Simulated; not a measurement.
# PbOSr3SbSe4Na3, a composed functional: a self-consistent calculation at fixed positions

Program: an electronic-structure code (development build), plane waves with its own PAW datasets. The cell is a stack of two films. It was generated, and needn't be a real material.

## Input

Lengths are in Å, energies in eV and positions fractional. Keys for the starting density, mixing and convergence are left out.

```yaml
crystal:
  lattice:
    - [6.831492, 0.0235, 0.002527]
    - [-2.900178, -6.21492, 0.077814]
    - [0.003188, -0.110276, 8.3341]
  atoms:
    - { symbol: Pb, position: [0.509353, 0.12235, 0.089105] }
    - { symbol: O, position: [0.829424, 0.778443, 0.278902] }
    - { symbol: Sr, position: [0.011693, 0.12048, 0.097121] }
    - { symbol: Sr, position: [0.499172, 0.617329, 0.097432] }
    - { symbol: Sr, position: [0.998302, 0.617188, 0.099066] }
    - { symbol: Sb, position: [0.997291, 0.651119, 0.478281] }
    - { symbol: Se, position: [0.199592, 0.839594, 0.699901] }
    - { symbol: Se, position: [0.626536, 0.650003, 0.476595] }
    - { symbol: Se, position: [0.000297, 0.27215, 0.477878] }
    - { symbol: Se, position: [0.68914, 0.337709, 0.832847] }
    - { symbol: Na, position: [0.745179, 0.897078, 0.769342] }
    - { symbol: Na, position: [0.500562, 0.153519, 0.481868] }
    - { symbol: Na, position: [0.253877, 0.400378, 0.771416] }
kpoints:
  mp_grid: { grid: [3, 3, 2], shift: [0.0, 0.0, 0.0] }
magnetization:
  spin_polarized: false
scf:
  occupations: { method: fermi_dirac }
  lower_state_search: "off"
hamiltonian:
  pseudopotentials: { kind: paw }
  xc:
    exchange: { pbe: { weight: 1.0, kappa: 0.903, mu: 0.1957 } }
    correlation: pbesol
basis:
  ecutwfc: 420
```

## Result

- Free energy: -55860.2438 eV per cell, -4296.9418 eV per atom (its zero depends on the PAW datasets)
- Energy extrapolated to zero smearing: -55860.1595 eV per cell
- Valence electrons: 156
- k-points at the start of the run: 10
- Spin: not polarised

Electrons near each atom are the smooth valence density's integral over a sphere (radii in Å: Pb 1.40, O 0.95, Sr 1.40, Sb 1.40, Se 1.40, Na 1.40). The spheres may overlap, only waves up to 11 Å⁻¹ are summed, and the values aren't ionic charges.

| Atom | Electrons |
|---|---|
| Pb 1 | 12.21 |
| O 2 | 5.61 |
| Sr 3 | 8.09 |
| Sr 4 | 8.09 |
| Sr 5 | 8.14 |
| Sb 6 | 13.27 |
| Se 7 | 15.10 |
| Se 8 | 15.04 |
| Se 9 | 14.97 |
| Se 10 | 15.01 |
| Na 11 | 8.25 |
| Na 12 | 8.22 |
| Na 13 | 8.27 |

Long-wave Fourier components of the smooth valence density, as its integral over the cell times exp(-iG·r), in electrons:

| h k l | d, Å | Re | Im |
|---|---|---|---|
| 0 0 1 | 8.332 | -15.9 | 9.53 |
| 0 1 0 | 6.203 | -9.77 | 3.62 |
| 1 0 0 | 6.180 | 6.53 | 15.4 |
| 1 -1 0 | 5.779 | -5.33 | -14.8 |
| 0 1 1 | 5.039 | 11.9 | -13.4 |
| 1 0 1 | 4.992 | -8.54 | -3.26 |
| 1 0 -1 | 4.936 | -23.7 | 2.69 |
| 0 1 -1 | 4.915 | 5.26 | -14.2 |
| 1 -1 -1 | 4.779 | -8.40 | 8.11 |
| 1 -1 1 | 4.720 | 0.34 | -12.5 |
| 0 0 2 | 4.166 | 17.0 | -5.83 |
| 1 1 0 | 3.666 | -4.66 | 2.05 |
| 0 1 2 | 3.501 | -0.64 | -23.4 |
| 1 0 2 | 3.473 | -18.4 | 7.22 |

This state isn't known to be the ground state.
